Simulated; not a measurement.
# I5Au2, a composed functional: a self-consistent calculation at fixed positions

Program: an electronic-structure code (development build), plane waves with its own PAW datasets. The cell is a crystal's, with a point defect. It was generated, and needn't be a real material.

## Input

Lengths are in Å, energies in eV and positions fractional. Keys for the starting density, mixing and convergence are left out.

```yaml
crystal:
  lattice:
    - [6.827115, 0.093603, 0.036445]
    - [0.093603, 6.84997, -0.038399]
    - [0.036445, -0.038399, 7.080641]
  atoms:
    - { symbol: I, position: [0.294347, 0.984567, 0.496135] }
    - { symbol: I, position: [0.48277, 0.776477, 0.021176] }
    - { symbol: I, position: [0.729062, 0.989483, 0.481644] }
    - { symbol: I, position: [0.511838, 0.192037, 0.978886] }
    - { symbol: I, position: [0.971535, 0.476341, 0.746486] }
    - { symbol: Au, position: [0.024489, 0.018651, 0.003781] }
    - { symbol: Au, position: [0.501928, 0.519786, 0.550953] }
kpoints:
  mp_grid: { grid: [3, 3, 3], shift: [0.0, 0.0, 0.0] }
magnetization:
  spin_polarized: false
scf:
  occupations: { method: fermi_dirac, width: 0.0129 }
  lower_state_search: "off"
hamiltonian:
  pseudopotentials: { kind: paw }
  xc: { exchange: { pbe: 0.12, b88: 0.88 }, correlation: lyp }
basis:
  ecutwfc: 420
```

## Result

- Free energy: -63978.2741 eV per cell, -9139.7534 eV per atom (its zero depends on the PAW datasets)
- Energy extrapolated to zero smearing: -63978.2713 eV per cell
- Valence electrons: 123
- k-points at the start of the run: 14
- Spin: not polarised

Electrons near each atom are the smooth valence density's integral over a sphere (radii in Å: I 1.40, Au 1.40). The spheres may overlap, only waves up to 11 Å⁻¹ are summed, and the values aren't ionic charges.

| Atom | Electrons |
|---|---|
| I 1 | 14.95 |
| I 2 | 14.96 |
| I 3 | 14.96 |
| I 4 | 14.95 |
| I 5 | 14.92 |
| Au 6 | 17.47 |
| Au 7 | 17.47 |

Long-wave Fourier components of the smooth valence density, as its integral over the cell times exp(-iG·r), in electrons:

| h k l | d, Å | Re | Im |
|---|---|---|---|
| 0 0 1 | 7.080 | 0.31 | 18.2 |
| 0 1 0 | 6.848 | 23.0 | 1.12 |
| 1 0 0 | 6.825 | -21.4 | 0.24 |
| 0 1 -1 | 4.950 | 5.64 | 15.2 |
| 1 0 1 | 4.940 | 7.11 | 5.02 |
| 1 1 0 | 4.902 | 7.68 | -11.3 |
| 0 1 1 | 4.895 | 15.5 | -25.4 |
| 1 0 -1 | 4.888 | 10.3 | -11.8 |
| 1 -1 0 | 4.769 | 2.02 | 2.46 |
| 1 1 -1 | 4.031 | -1.41 | 5.35 |
| 1 1 1 | 4.029 | 3.44 | -9.93 |
| 1 -1 1 | 3.984 | 1.91 | -10.3 |
| 1 -1 -1 | 3.928 | -6.07 | 6.09 |
| 0 0 2 | 3.540 | 56.7 | -5.93 |

This state isn't known to be the ground state.
